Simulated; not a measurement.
# Fe2SnTi, r2SCAN0: a self-consistent calculation at fixed positions

Program: an electronic-structure code (development build), plane waves with its own PAW datasets. The cell is strained, with displaced atoms. It was generated, and needn't be a real material.

## Input

Lengths are in Å, energies in eV and positions fractional. Keys for the starting density, mixing and convergence are left out.

```yaml
crystal:
  lattice:
    - [0.009163, 2.989432, 2.933021]
    - [2.987269, -0.013864, 2.956048]
    - [2.975765, 3.000955, -0.00236]
  atoms:
    - { symbol: Fe, position: [0.277413, 0.236578, 0.284859], spin: 4.0 }
    - { symbol: Fe, position: [0.802811, 0.704686, 0.732582], spin: 4.0 }
    - { symbol: Sn, position: [0.944146, 0.055104, 0.017766] }
    - { symbol: Ti, position: [0.479727, 0.51381, 0.535561], spin: 1.0 }
kpoints:
  mp_grid: { grid: [5, 5, 5], shift: [0, 0, 0] }
magnetization:
  spin_polarized: true
scf:
  occupations: { method: fermi_dirac }
hamiltonian:
  pseudopotentials: { kind: paw }
  xc: r2scan0
basis:
  ecutwfc: 500
```

## Result

- Free energy: -17507.1451 eV per cell, -4376.7863 eV per atom (its zero depends on the PAW datasets)
- Energy extrapolated to zero smearing: -17507.1411 eV per cell
- Valence electrons: 58
- k-points at the start of the run: 63
- Spin: collinear
- Total spin moment of the cell: about 4.0 μB

Electrons near each atom are the smooth valence density's integral over a sphere (radii in Å: Fe 1.40, Sn 1.40, Ti 1.40). The spheres may overlap, only waves up to 11 Å⁻¹ are summed, and the values aren't ionic charges. The spin moments are the program's own, from other spheres that don't overlap.

| Atom | Electrons | Spin moment, μB |
|---|---|---|
| Fe 1 | 16.15 | 2.81 |
| Fe 2 | 16.25 | 2.65 |
| Sn 3 | 13.02 | 0.00 |
| Ti 4 | 11.37 | -0.90 |

Long-wave Fourier components of the smooth valence density, as the integral over the cell of the density times exp(-iG·r), in electrons:

| h k l | d, Å | Re | Im |
|---|---|---|---|
| 0 1 0 | 3.454 | -1.94 | -2.85 |
| 0 0 1 | 3.436 | -2.87 | 1.04 |
| 1 1 1 | 3.432 | 5.64 | -0.07 |
| 1 0 0 | 3.418 | 2.45 | 1.61 |
| 1 0 1 | 3.002 | -6.56 | 8.20 |
| 0 1 1 | 2.977 | -7.65 | -8.77 |
| 1 1 0 | 2.946 | -7.38 | 1.87 |
| 1 -1 0 | 2.115 | 25.0 | -2.67 |
| 1 1 2 | 2.113 | 26.6 | -6.16 |
| 0 1 -1 | 2.111 | 27.6 | 3.60 |
| 1 2 1 | 2.101 | 26.8 | -2.71 |
| 2 1 1 | 2.094 | 26.5 | -5.31 |
| 1 0 -1 | 2.087 | 26.2 | 0.84 |
| 1 -1 1 | 1.812 | -0.21 | 2.41 |

This state isn't known to be the ground state.
